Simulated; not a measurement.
# SnTa8O6, r2SCAN: a self-consistent calculation at fixed positions

Program: an electronic-structure code (development build), plane waves with its own PAW datasets. The cell is a known structure type with other elements put in, at an estimated volume. It was generated, and needn't be a real material.

## Input

Lengths are in Å, energies in eV and positions fractional. Keys for the starting density, mixing and convergence are left out.

```yaml
crystal:
  lattice:
    - [2.968628, 5.141812, 0.0]
    - [-2.968628, 5.141812, 0.0]
    - [0.0, -3.427875, 5.529776]
  atoms:
    - { symbol: Sn, position: [0.0, 0.0, 0.0] }
    - { symbol: Ta, position: [0.44, 0.11, 0.33] }
    - { symbol: Ta, position: [0.78, 0.44, 0.33] }
    - { symbol: Ta, position: [0.11, 0.78, 0.33] }
    - { symbol: Ta, position: [0.56, 0.89, 0.67] }
    - { symbol: Ta, position: [0.22, 0.56, 0.67] }
    - { symbol: Ta, position: [0.89, 0.22, 0.67] }
    - { symbol: Ta, position: [0.33, 0.33, 0.99] }
    - { symbol: Ta, position: [0.67, 0.67, 0.01] }
    - { symbol: O, position: [0.393, 0.773, 0.249] }
    - { symbol: O, position: [0.083, 0.393, 0.249] }
    - { symbol: O, position: [0.773, 0.083, 0.249] }
    - { symbol: O, position: [0.607, 0.227, 0.751] }
    - { symbol: O, position: [0.917, 0.607, 0.751] }
    - { symbol: O, position: [0.227, 0.917, 0.751] }
kpoints:
  mp_grid: { grid: [4, 4, 3], shift: [0.0, 0.0, 0.5] }
magnetization:
  spin_polarized: false
scf:
  occupations: { method: fermi_dirac }
  lower_state_search: "off"
hamiltonian:
  pseudopotentials: { kind: paw }
  xc: r2scan
basis:
  ecutwfc: 500
```

## Result

- Free energy: -88987.1614 eV per cell, -5932.4774 eV per atom (its zero depends on the PAW datasets)
- Energy extrapolated to zero smearing: -88987.0499 eV per cell
- Valence electrons: 154
- k-points at the start of the run: 26
- Spin: not polarised

Electrons near each atom are the smooth valence density's integral over a sphere (radii in Å: Sn 1.40, Ta 1.40, O 0.95). The spheres may overlap, only waves up to 11 Å⁻¹ are summed, and the values aren't ionic charges.

| Atom | Electrons |
|---|---|
| Sn 1 | 13.04 |
| Ta 2 | 12.18 |
| Ta 3 | 12.18 |
| Ta 4 | 12.18 |
| Ta 5 | 12.18 |
| Ta 6 | 12.18 |
| Ta 7 | 12.18 |
| Ta 8 | 11.64 |
| Ta 9 | 11.64 |
| O 10 | 5.97 |
| O 11 | 5.97 |
| O 12 | 5.97 |
| O 13 | 5.97 |
| O 14 | 5.97 |
| O 15 | 5.97 |

Long-wave Fourier components of the smooth valence density, as its integral over the cell times exp(-iG·r), in electrons:

| h k l | d, Å | Re | Im |
|---|---|---|---|
| 0 0 1 | 5.530 | 2.54 | 0.00 |
| 0 1 0 | 4.911 | 4.55 | 0.00 |
| 1 0 0 | 4.911 | 4.55 | 0.00 |
| 1 1 -1 | 4.911 | 4.55 | 0.00 |
| 0 1 -1 | 4.370 | 2.12 | 0.00 |
| 1 0 -1 | 4.370 | 2.12 | 0.00 |
| 1 1 0 | 4.370 | 2.12 | 0.00 |
| 1 1 -2 | 3.228 | 0.95 | 0.00 |
| 0 1 1 | 3.228 | 0.95 | 0.00 |
| 1 0 1 | 3.228 | 0.95 | 0.00 |
| 1 -1 0 | 2.969 | -11.2 | 0.00 |
| 1 2 -1 | 2.969 | -11.2 | 0.00 |
| 2 1 -1 | 2.969 | -11.2 | 0.00 |
| 0 1 -2 | 2.788 | -1.74 | 0.00 |

This state isn't known to be the ground state.
